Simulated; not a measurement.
# PbSe, PBE: a self-consistent calculation at fixed positions

Program: an electronic-structure code (development build), plane waves with its own PAW datasets. The cell matches entry 9011359 of the Crystallography Open Database, at 1.024 times its volume per atom.

## Input

Lengths are in Å, energies in eV and positions fractional. Keys for the starting density, mixing and convergence are left out.

```yaml
crystal:
  lattice:
    - [0.0, 3.076864, 3.076864]
    - [3.076864, 0.0, 3.076864]
    - [3.076864, 3.076864, 0.0]
  atoms:
    - { symbol: Pb, position: [0.0, 0.0, 0.0] }
    - { symbol: Se, position: [0.5, 0.5, 0.5] }
kpoints:
  mp_grid: { grid: [5, 5, 5], shift: [0.0, 0.0, 0.0] }
magnetization:
  spin_polarized: false
scf:
  occupations: { method: fermi_dirac, width: 0.0315 }
  lower_state_search: "off"
hamiltonian:
  pseudopotentials: { kind: paw }
  xc: pbe
basis:
  ecutwfc: 420
```

## Result

- Free energy: -17376.6252 eV per cell, -8688.3126 eV per atom (its zero depends on the PAW datasets)
- Energy extrapolated to zero smearing: -17376.6252 eV per cell
- Valence electrons: 30
- k-points at the start of the run: 10
- Spin: not polarised

Electrons near each atom are the smooth valence density's integral over a sphere (radii in Å: Pb 1.40, Se 1.40). The spheres may overlap, only waves up to 11 Å⁻¹ are summed, and the values aren't ionic charges.

| Atom | Electrons |
|---|---|
| Pb 1 | 11.87 |
| Se 2 | 15.00 |

Long-wave Fourier components of the smooth valence density, as its integral over the cell times exp(-iG·r), in electrons:

| h k l | d, Å | Re | Im |
|---|---|---|---|
| 0 1 0 | 3.553 | -3.37 | 0.00 |
| 1 0 0 | 3.553 | -3.37 | 0.00 |
| 0 0 1 | 3.553 | -3.37 | 0.00 |
| 1 1 1 | 3.553 | -3.37 | 0.00 |
| 0 1 1 | 3.077 | 18.7 | 0.00 |
| 1 0 1 | 3.077 | 18.7 | 0.00 |
| 1 1 0 | 3.077 | 18.7 | 0.00 |
| 0 1 -1 | 2.176 | 13.3 | 0.00 |
| 1 0 -1 | 2.176 | 13.3 | 0.00 |
| 1 1 2 | 2.176 | 13.3 | 0.00 |
| 1 2 1 | 2.176 | 13.3 | 0.00 |
| 1 -1 0 | 2.176 | 13.3 | 0.00 |
| 2 1 1 | 2.176 | 13.3 | 0.00 |
| 0 2 1 | 1.855 | -3.42 | 0.00 |

This state isn't known to be the ground state.
